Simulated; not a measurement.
# Cs4O3Ni2, a composed functional: a self-consistent calculation at fixed positions

Program: an electronic-structure code (development build), plane waves with its own PAW datasets. The cell is a crystal's, with a point defect. It was generated, and needn't be a real material.

## Input

Lengths are in Å, energies in eV and positions fractional. Keys for the starting density, mixing and convergence are left out.

```yaml
crystal:
  lattice:
    - [-0.016276, 8.816886, 0.015649]
    - [4.406457, -0.008138, 0.011121]
    - [2.181614, 2.187807, -6.906771]
  atoms:
    - { symbol: Cs, position: [0.177186, 0.36317, 0.311823] }
    - { symbol: Cs, position: [0.674042, 0.343268, 0.312463] }
    - { symbol: Cs, position: [0.326605, 0.67152, 0.685282] }
    - { symbol: Cs, position: [0.828052, 0.66265, 0.679207] }
    - { symbol: O, position: [0.061415, 0.131497, 0.750082] }
    - { symbol: O, position: [0.436202, 0.871858, 0.247996] }
    - { symbol: O, position: [0.936234, 0.874017, 0.257053] }
    - { symbol: Ni, position: [0.998724, 0.99609, 0.009273] }
    - { symbol: Ni, position: [0.496935, 0.009124, 0.006046] }
kpoints:
  mp_grid: { grid: [2, 4, 3], shift: [0.0, 0.5, 0.5] }
magnetization:
  spin_polarized: false
scf:
  occupations: { method: fermi_dirac }
  lower_state_search: "off"
hamiltonian:
  pseudopotentials: { kind: paw }
  xc: { exchange: { rpw86: 0.27, b88: 0.73 }, correlation: pbe }
total_charge: -2
basis:
  ecutwfc: 420
```

## Result

- Free energy: -36211.8792 eV per cell, -4023.5421 eV per atom (its zero depends on the PAW datasets)
- Energy extrapolated to zero smearing: -36211.6997 eV per cell
- Valence electrons: 92
- k-points at the start of the run: 12
- Spin: not polarised

Electrons near each atom are the smooth valence density's integral over a sphere (radii in Å: Cs 1.40, O 0.95, Ni 1.38). The spheres may overlap, only waves up to 11 Å⁻¹ are summed, and the values aren't ionic charges.

| Atom | Electrons |
|---|---|
| Cs 1 | 6.77 |
| Cs 2 | 6.76 |
| Cs 3 | 6.75 |
| Cs 4 | 6.74 |
| O 5 | 5.59 |
| O 6 | 5.67 |
| O 7 | 5.66 |
| Ni 8 | 18.42 |
| Ni 9 | 18.02 |

Long-wave Fourier components of the smooth valence density, as its integral over the cell times exp(-iG·r), in electrons:

| h k l | d, Å | Re | Im |
|---|---|---|---|
| 1 0 0 | 8.409 | 5.37 | -2.53 |
| 0 0 1 | 6.916 | 22.8 | -7.60 |
| 1 0 1 | 6.361 | 1.68 | 4.58 |
| 1 0 -1 | 4.694 | -2.61 | -5.19 |
| 0 1 0 | 4.205 | 31.2 | 3.87 |
| 2 0 0 | 4.205 | 30.9 | 4.95 |
| 2 0 1 | 4.196 | 32.1 | -4.30 |
| 0 1 1 | 4.192 | 31.6 | -5.41 |
| 1 -1 0 | 3.909 | 4.09 | 0.93 |
| 1 1 1 | 3.893 | 5.63 | 2.08 |
| 1 1 0 | 3.628 | 1.86 | -3.27 |
| 1 -1 -1 | 3.625 | 1.74 | -5.46 |
| 1 0 2 | 3.602 | -4.70 | 1.60 |
| 0 0 2 | 3.458 | 3.38 | -2.60 |

This state isn't known to be the ground state.
